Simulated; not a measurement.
# Hf4Au2, PBE: a self-consistent calculation at fixed positions

Program: an electronic-structure code (development build), plane waves with its own PAW datasets. The cell is strained, with displaced atoms. It was generated, and needn't be a real material.

## Input

Lengths are in Å, energies in eV and positions fractional. Keys for the starting density, mixing and convergence are left out.

```yaml
crystal:
  lattice:
    - [-1.725247, 1.543525, 5.979294]
    - [3.356646, 0.029302, -0.034284]
    - [0.058604, 6.219204, 0.003758]
  atoms:
    - { symbol: Hf, position: [0.663567, 0.212028, 0.345479] }
    - { symbol: Hf, position: [0.69586, 0.293649, 0.852875] }
    - { symbol: Hf, position: [0.314321, 0.668021, 0.178074] }
    - { symbol: Hf, position: [0.263991, 0.702322, 0.703] }
    - { symbol: Au, position: [0.010014, 0.885971, 0.042739] }
    - { symbol: Au, position: [0.964609, 0.000423, 0.490782] }
kpoints:
  mp_grid: { grid: [3, 6, 3], shift: [0.0, 0.5, 0.0] }
magnetization:
  spin_polarized: false
scf:
  occupations: { method: fermi_dirac }
  lower_state_search: "off"
hamiltonian:
  pseudopotentials: { kind: paw }
  xc: pbe
basis:
  ecutwfc: 420
```

## Result

- Free energy: -89184.6939 eV per cell, -14864.1157 eV per atom (its zero depends on the PAW datasets)
- Energy extrapolated to zero smearing: -89184.6094 eV per cell
- Valence electrons: 142
- k-points at the start of the run: 27
- Spin: not polarised

Electrons near each atom are the smooth valence density's integral over a sphere (radii in Å: Hf 1.40, Au 1.40). The spheres may overlap, only waves up to 11 Å⁻¹ are summed, and the values aren't ionic charges.

| Atom | Electrons |
|---|---|
| Hf 1 | 24.07 |
| Hf 2 | 23.90 |
| Hf 3 | 24.07 |
| Hf 4 | 23.98 |
| Au 5 | 18.18 |
| Au 6 | 18.07 |

Long-wave Fourier components of the smooth valence density, as its integral over the cell times exp(-iG·r), in electrons:

| h k l | d, Å | Re | Im |
|---|---|---|---|
| 0 0 1 | 6.015 | 3.67 | -4.72 |
| 1 0 0 | 5.960 | 1.95 | -0.09 |
| 1 0 1 | 4.901 | 0.28 | -0.61 |
| 1 0 -1 | 3.781 | -2.81 | -8.55 |
| 1 -1 0 | 3.248 | -39.3 | -0.58 |
| 0 1 0 | 3.213 | 6.92 | 6.17 |
| 1 0 2 | 3.010 | -20.6 | 3.94 |
| 0 0 2 | 3.007 | -14.5 | 4.92 |
| 2 0 1 | 2.989 | 1.17 | -13.1 |
| 2 0 0 | 2.980 | -28.3 | -7.09 |
| 0 1 1 | 2.947 | -11.3 | 1.37 |
| 1 -1 1 | 2.916 | 5.23 | -15.5 |
| 1 -1 -1 | 2.803 | -9.81 | -2.94 |
| 0 1 -1 | 2.733 | -9.01 | 14.8 |

This state isn't known to be the ground state.
